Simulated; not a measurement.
# K3F3Bi4S3, a composed functional: a self-consistent calculation at fixed positions

Program: an electronic-structure code (development build), plane waves with its own PAW datasets. The cell is a stack of two films. It was generated, and needn't be a real material.

## Input

Lengths are in Å, energies in eV and positions fractional. Keys for the starting density, mixing and convergence are left out.

```yaml
crystal:
  lattice:
    - [4.167217, 0.037872, -0.002908]
    - [2.050808, -3.625469, -0.101819]
    - [-0.016854, 0.671693, 23.658373]
  atoms:
    - { symbol: K, position: [0.777431, 0.674192, 0.116068] }
    - { symbol: K, position: [0.196325, 0.919359, 0.241014] }
    - { symbol: K, position: [0.508324, 0.374394, 0.385462] }
    - { symbol: F, position: [0.144766, 0.968869, 0.02318] }
    - { symbol: F, position: [0.426634, 0.310842, 0.163997] }
    - { symbol: F, position: [0.818582, 0.669797, 0.312901] }
    - { symbol: Bi, position: [0.880582, 0.709299, 0.939942] }
    - { symbol: Bi, position: [0.827793, 0.781229, 0.465106] }
    - { symbol: Bi, position: [0.235204, 0.063208, 0.618484] }
    - { symbol: Bi, position: [0.537403, 0.410369, 0.781611] }
    - { symbol: S, position: [0.866274, 0.726894, 0.704261] }
    - { symbol: S, position: [0.269337, 0.059058, 0.86017] }
    - { symbol: S, position: [0.527172, 0.405973, 0.544446] }
kpoints:
  mp_grid: { grid: [5, 5, 1], shift: [0.0, 0.0, 0.5] }
magnetization:
  spin_polarized: false
scf:
  occupations: { method: fermi_dirac }
  lower_state_search: "off"
hamiltonian:
  pseudopotentials: { kind: paw }
  xc: { exchange: { rpw86: 0.83, slater: 0.17 }, correlation: lda }
basis:
  ecutwfc: 420
```

## Result

- Free energy: -59903.4376 eV per cell, -4607.9567 eV per atom (its zero depends on the PAW datasets)
- Energy extrapolated to zero smearing: -59903.3162 eV per cell
- Valence electrons: 126
- k-points at the start of the run: 13
- Spin: not polarised

Electrons near each atom are the smooth valence density's integral over a sphere (radii in Å: K 1.40, F 0.96, Bi 1.40, S 1.32). The spheres may overlap, only waves up to 11 Å⁻¹ are summed, and the values aren't ionic charges.

| Atom | Electrons |
|---|---|
| K 1 | 7.82 |
| K 2 | 7.79 |
| K 3 | 7.94 |
| F 4 | 6.60 |
| F 5 | 6.67 |
| F 6 | 6.64 |
| Bi 7 | 12.54 |
| Bi 8 | 12.84 |
| Bi 9 | 12.63 |
| Bi 10 | 12.61 |
| S 11 | 5.17 |
| S 12 | 5.18 |
| S 13 | 5.17 |

Long-wave Fourier components of the smooth valence density, as its integral over the cell times exp(-iG·r), in electrons:

| h k l | d, Å | Re | Im |
|---|---|---|---|
| 0 0 1 | 23.631 | -3.99 | 4.59 |
| 0 0 2 | 11.815 | 2.53 | 2.46 |
| 0 0 3 | 7.877 | -4.16 | 0.33 |
| 0 0 4 | 5.908 | -0.61 | 6.38 |
| 0 0 5 | 4.726 | 7.22 | 5.05 |
| 0 0 6 | 3.938 | -3.30 | 23.8 |
| 1 0 0 | 3.645 | -0.57 | 5.87 |
| 0 1 0 | 3.640 | -0.91 | 14.7 |
| 0 1 -1 | 3.628 | -7.79 | 3.12 |
| 1 0 1 | 3.616 | 11.2 | -5.66 |
| 1 1 0 | 3.588 | -9.25 | 5.19 |
| 1 0 -1 | 3.588 | 2.70 | -0.21 |
| 0 1 1 | 3.567 | 8.29 | 5.59 |
| 1 1 -1 | 3.563 | -4.51 | -7.13 |

This state isn't known to be the ground state.
